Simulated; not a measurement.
# Li2Br3Rb2, PBE: a self-consistent calculation at fixed positions

Program: an electronic-structure code (development build), plane waves with its own PAW datasets. The cell is a crystal's, with a point defect. It was generated, and needn't be a real material.

## Input

Lengths are in Å, energies in eV and positions fractional. Keys for the starting density, mixing and convergence are left out.

```yaml
crystal:
  lattice:
    - [-0.026642, 4.371442, 0.019221]
    - [7.230232, -2.231875, 0.068896]
    - [-0.079483, -0.033711, -7.551851]
  atoms:
    - { symbol: Li, position: [0.178902, 0.190489, 0.234639] }
    - { symbol: Li, position: [0.924684, 0.803565, 0.753458] }
    - { symbol: Br, position: [0.005973, 0.032828, 0.511598] }
    - { symbol: Br, position: [0.259162, 0.597939, 0.772883] }
    - { symbol: Br, position: [0.689991, 0.394739, 0.24786] }
    - { symbol: Rb, position: [0.623462, 0.240526, 0.728515] }
    - { symbol: Rb, position: [0.354046, 0.743779, 0.25201] }
kpoints:
  mp_grid: { grid: [4, 3, 3], shift: [0.0, 0.0, 0.5] }
magnetization:
  spin_polarized: false
scf:
  occupations: { method: fermi_dirac }
  lower_state_search: "off"
hamiltonian:
  pseudopotentials: { kind: paw }
  xc: pbe
basis:
  ecutwfc: 420
```

## Result

- Free energy: -15302.5413 eV per cell, -2186.0773 eV per atom (its zero depends on the PAW datasets)
- Energy extrapolated to zero smearing: -15302.5085 eV per cell
- Valence electrons: 45
- k-points at the start of the run: 19
- Spin: not polarised

Electrons near each atom are the smooth valence density's integral over a sphere (radii in Å: Li 1.40, Br 1.40, Rb 1.40). The spheres may overlap, only waves up to 11 Å⁻¹ are summed, and the values aren't ionic charges.

| Atom | Electrons |
|---|---|
| Li 1 | 2.73 |
| Li 2 | 2.59 |
| Br 3 | 6.17 |
| Br 4 | 6.10 |
| Br 5 | 6.12 |
| Rb 6 | 7.48 |
| Rb 7 | 7.45 |

Long-wave Fourier components of the smooth valence density, as its integral over the cell times exp(-iG·r), in electrons:

| h k l | d, Å | Re | Im |
|---|---|---|---|
| 0 0 1 | 7.550 | -5.91 | 0.33 |
| 0 1 0 | 7.215 | -1.84 | -1.47 |
| 0 1 -1 | 5.273 | -8.34 | 1.32 |
| 0 1 1 | 5.161 | -3.18 | 2.99 |
| 1 -1 0 | 4.198 | -4.31 | -1.28 |
| 1 0 0 | 4.169 | -2.23 | -1.98 |
| 0 0 2 | 3.775 | -18.3 | -1.14 |
| 1 -1 -1 | 3.673 | -4.48 | 1.27 |
| 1 0 -1 | 3.673 | -0.53 | -2.91 |
| 1 -1 1 | 3.665 | -2.29 | -0.92 |
| 1 0 1 | 3.627 | -6.06 | 1.02 |
| 0 2 0 | 3.608 | -7.27 | -2.55 |
| 0 1 -2 | 3.375 | 10.2 | 0.72 |
| 0 1 2 | 3.316 | 4.89 | -2.11 |

This state isn't known to be the ground state.
